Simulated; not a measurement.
# PtHgC6N6, RPBE: a self-consistent calculation at fixed positions

Program: an electronic-structure code (development build), plane waves with its own PAW datasets. The cell is a known structure type with other elements put in, at an estimated volume. It was generated, and needn't be a real material.

## Input

Lengths are in Å, energies in eV and positions fractional. Keys for the starting density, mixing and convergence are left out.

```yaml
crystal:
  lattice:
    - [0.0, 5.553973, 5.553973]
    - [5.553973, 0.0, 5.553973]
    - [5.553973, 5.553973, 0.0]
  atoms:
    - { symbol: Pt, position: [0.0, 0.0, 0.0] }
    - { symbol: Hg, position: [0.5, 0.5, 0.5] }
    - { symbol: C, position: [0.8144, 0.1856, 0.8144] }
    - { symbol: C, position: [0.8144, 0.1856, 0.1856] }
    - { symbol: C, position: [0.1856, 0.8144, 0.1856] }
    - { symbol: C, position: [0.1856, 0.8144, 0.8144] }
    - { symbol: C, position: [0.8144, 0.8144, 0.1856] }
    - { symbol: C, position: [0.1856, 0.1856, 0.8144] }
    - { symbol: "N", position: [0.7142, 0.2858, 0.7142] }
    - { symbol: "N", position: [0.7142, 0.2858, 0.2858] }
    - { symbol: "N", position: [0.2858, 0.7142, 0.2858] }
    - { symbol: "N", position: [0.2858, 0.7142, 0.7142] }
    - { symbol: "N", position: [0.7142, 0.7142, 0.2858] }
    - { symbol: "N", position: [0.2858, 0.2858, 0.7142] }
kpoints:
  mp_grid: { grid: [3, 3, 3], shift: [0.0, 0.0, 0.0] }
magnetization:
  spin_polarized: false
scf:
  occupations: { method: fermi_dirac }
  lower_state_search: "off"
hamiltonian:
  pseudopotentials: { kind: paw }
  xc: rpbe
basis:
  ecutwfc: 420
```

## Result

- Free energy: -30184.9352 eV per cell, -2156.0668 eV per atom (its zero depends on the PAW datasets)
- Energy extrapolated to zero smearing: -30184.9352 eV per cell
- Valence electrons: 92
- k-points at the start of the run: 4
- Spin: not polarised

Electrons near each atom are the smooth valence density's integral over a sphere (radii in Å: Pt 1.40, Hg 1.40, C 1.06, N 1.02). The spheres may overlap, only waves up to 11 Å⁻¹ are summed, and the values aren't ionic charges.

| Atom | Electrons |
|---|---|
| Pt 1 | 17.54 |
| Hg 2 | 18.38 |
| C 3 | 4.83 |
| C 4 | 4.83 |
| C 5 | 4.83 |
| C 6 | 4.83 |
| C 7 | 4.83 |
| C 8 | 4.83 |
| N 9 | 5.42 |
| N 10 | 5.42 |
| N 11 | 5.42 |
| N 12 | 5.42 |
| N 13 | 5.42 |
| N 14 | 5.42 |

Long-wave Fourier components of the smooth valence density, as its integral over the cell times exp(-iG·r), in electrons:

| h k l | d, Å | Re | Im |
|---|---|---|---|
| 0 0 1 | 6.413 | 0.10 | 0.00 |
| 0 1 0 | 6.413 | 0.10 | 0.00 |
| 1 0 0 | 6.413 | 0.10 | 0.00 |
| 1 1 1 | 6.413 | 0.10 | 0.00 |
| 0 1 1 | 5.554 | 50.7 | 0.00 |
| 1 0 1 | 5.554 | 50.7 | 0.00 |
| 1 1 0 | 5.554 | 50.7 | 0.00 |
| 1 2 1 | 3.927 | 19.4 | 0.00 |
| 2 1 1 | 3.927 | 19.4 | 0.00 |
| 0 1 -1 | 3.927 | 19.4 | 0.00 |
| 1 0 -1 | 3.927 | 19.4 | 0.00 |
| 1 1 2 | 3.927 | 19.4 | 0.00 |
| 1 -1 0 | 3.927 | 19.4 | 0.00 |
| 0 1 2 | 3.349 | -1.19 | 0.00 |

This state isn't known to be the ground state.
